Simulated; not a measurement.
# Ni2Sn8Mg2, r2SCAN: a self-consistent calculation at fixed positions

Program: an electronic-structure code (development build), plane waves with its own PAW datasets. The cell is a known structure type with other elements put in, then strained and with its atoms displaced. It was generated, and needn't be a real material.

## Input

Lengths are in Å, energies in eV and positions fractional. Keys for the starting density, mixing and convergence are left out.

```yaml
crystal:
  lattice:
    - [-0.00972, 6.930737, -0.010245]
    - [6.916987, -0.00972, 0.017805]
    - [3.43888, 3.468998, -5.671069]
  atoms:
    - { symbol: Ni, position: [0.252568, 0.2454, 0.501859] }
    - { symbol: Ni, position: [0.763675, 0.74003, 0.50517] }
    - { symbol: Sn, position: [0.683396, 0.510114, 0.295639] }
    - { symbol: Sn, position: [0.520454, 0.043147, 0.274966] }
    - { symbol: Sn, position: [0.018645, 0.22481, 0.266473] }
    - { symbol: Sn, position: [0.207778, 0.702819, 0.293005] }
    - { symbol: Sn, position: [0.788889, 0.292972, 0.731594] }
    - { symbol: Sn, position: [0.004943, 0.810031, 0.697931] }
    - { symbol: Sn, position: [0.479741, 0.991689, 0.733872] }
    - { symbol: Sn, position: [0.319189, 0.494475, 0.708435] }
    - { symbol: Mg, position: [0.002444, 0.995695, 0.011854] }
    - { symbol: Mg, position: [0.488035, 0.513761, 0.007294] }
kpoints:
  mp_grid: { grid: [3, 3, 3], shift: [0.0, 0.5, 0.5] }
magnetization:
  spin_polarized: false
scf:
  occupations: { method: fermi_dirac }
  lower_state_search: "off"
hamiltonian:
  pseudopotentials: { kind: paw }
  xc: r2scan
basis:
  ecutwfc: 500
```

## Result

- Free energy: -63851.9553 eV per cell, -5320.9963 eV per atom (its zero depends on the PAW datasets)
- Energy extrapolated to zero smearing: -63851.8475 eV per cell
- Valence electrons: 168
- k-points at the start of the run: 14
- Spin: not polarised

Electrons near each atom are the smooth valence density's integral over a sphere (radii in Å: Ni 1.38, Sn 1.40, Mg 1.40). The spheres may overlap, only waves up to 11 Å⁻¹ are summed, and the values aren't ionic charges.

| Atom | Electrons |
|---|---|
| Ni 1 | 17.49 |
| Ni 2 | 17.43 |
| Sn 3 | 12.24 |
| Sn 4 | 12.23 |
| Sn 5 | 12.20 |
| Sn 6 | 12.23 |
| Sn 7 | 12.22 |
| Sn 8 | 12.21 |
| Sn 9 | 12.23 |
| Sn 10 | 12.24 |
| Mg 11 | 8.88 |
| Mg 12 | 8.94 |

Long-wave Fourier components of the smooth valence density, as its integral over the cell times exp(-iG·r), in electrons:

| h k l | d, Å | Re | Im |
|---|---|---|---|
| 1 0 1 | 5.923 | -1.75 | -0.27 |
| 0 1 0 | 5.920 | -1.34 | -2.01 |
| 1 0 0 | 5.907 | -2.55 | -2.46 |
| 0 1 1 | 5.893 | 0.96 | -0.09 |
| 0 0 1 | 5.675 | -34.3 | -0.38 |
| 1 -1 0 | 4.903 | 21.5 | -4.15 |
| 1 1 1 | 4.889 | 21.3 | -1.16 |
| 1 -1 1 | 3.720 | -10.6 | 5.88 |
| 1 1 0 | 3.707 | -5.01 | 1.61 |
| 1 1 2 | 3.701 | -10.0 | -0.60 |
| 1 -1 -1 | 3.699 | -13.3 | 6.46 |
| 2 0 1 | 3.465 | 15.8 | -2.60 |
| 0 2 1 | 3.458 | 17.2 | 3.42 |
| 0 1 -1 | 3.326 | 4.89 | -3.84 |

This state isn't known to be the ground state.
